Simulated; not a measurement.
# PdPr, PBE: a self-consistent calculation at fixed positions

Program: an electronic-structure code (development build), plane waves with its own PAW datasets. The cell is a known structure type with other elements put in, then strained and with its atoms displaced. It was generated, and needn't be a real material.

## Input

Lengths are in Å, energies in eV and positions fractional. Keys for the starting density, mixing and convergence are left out.

```yaml
crystal:
  lattice:
    - [3.600486, -0.012173, -0.005149]
    - [-0.012173, 3.517736, -0.04328]
    - [-0.005149, -0.04328, 3.641491]
  atoms:
    - { symbol: Pd, position: [0.974523, 0.90114, 0.964728] }
    - { symbol: Pr, position: [0.489052, 0.531334, 0.421862] }
kpoints:
  mp_grid: { grid: [5, 5, 5], shift: [0.5, 0.0, 0.0] }
magnetization:
  spin_polarized: false
scf:
  occupations: { method: fermi_dirac }
  lower_state_search: "off"
hamiltonian:
  pseudopotentials: { kind: paw }
  xc: pbe
basis:
  ecutwfc: 420
```

## Result

- Free energy: -13908.0500 eV per cell, -6954.0250 eV per atom (its zero depends on the PAW datasets)
- Energy extrapolated to zero smearing: -13907.8366 eV per cell
- Valence electrons: 31
- k-points at the start of the run: 63
- Spin: not polarised

Electrons near each atom are the smooth valence density's integral over a sphere (radii in Å: Pd 1.40, Pr 1.40). The spheres may overlap, only waves up to 11 Å⁻¹ are summed, and the values aren't ionic charges.

| Atom | Electrons |
|---|---|
| Pd 1 | 17.34 |
| Pr 2 | 10.54 |

Long-wave Fourier components of the smooth valence density, as its integral over the cell times exp(-iG·r), in electrons:

| h k l | d, Å | Re | Im |
|---|---|---|---|
| 0 0 1 | 3.641 | 6.76 | -0.43 |
| 1 0 0 | 3.600 | 6.08 | 1.64 |
| 0 1 0 | 3.517 | 3.89 | 8.98 |
| 1 0 -1 | 2.564 | 14.0 | -2.38 |
| 0 1 -1 | 2.561 | 12.6 | 1.19 |
| 1 0 1 | 2.556 | 13.0 | 6.02 |
| 1 -1 0 | 2.525 | 12.9 | -3.31 |
| 1 1 0 | 2.507 | 11.1 | 6.40 |
| 0 1 1 | 2.499 | 10.5 | 8.52 |
| 1 -1 1 | 2.090 | 5.53 | -3.80 |
| 1 1 -1 | 2.084 | 4.30 | 5.76 |
| 1 -1 -1 | 2.060 | 3.29 | -4.23 |
| 1 1 1 | 2.046 | 1.58 | 5.45 |
| 0 0 2 | 1.820 | 6.65 | 4.10 |

This state isn't known to be the ground state.
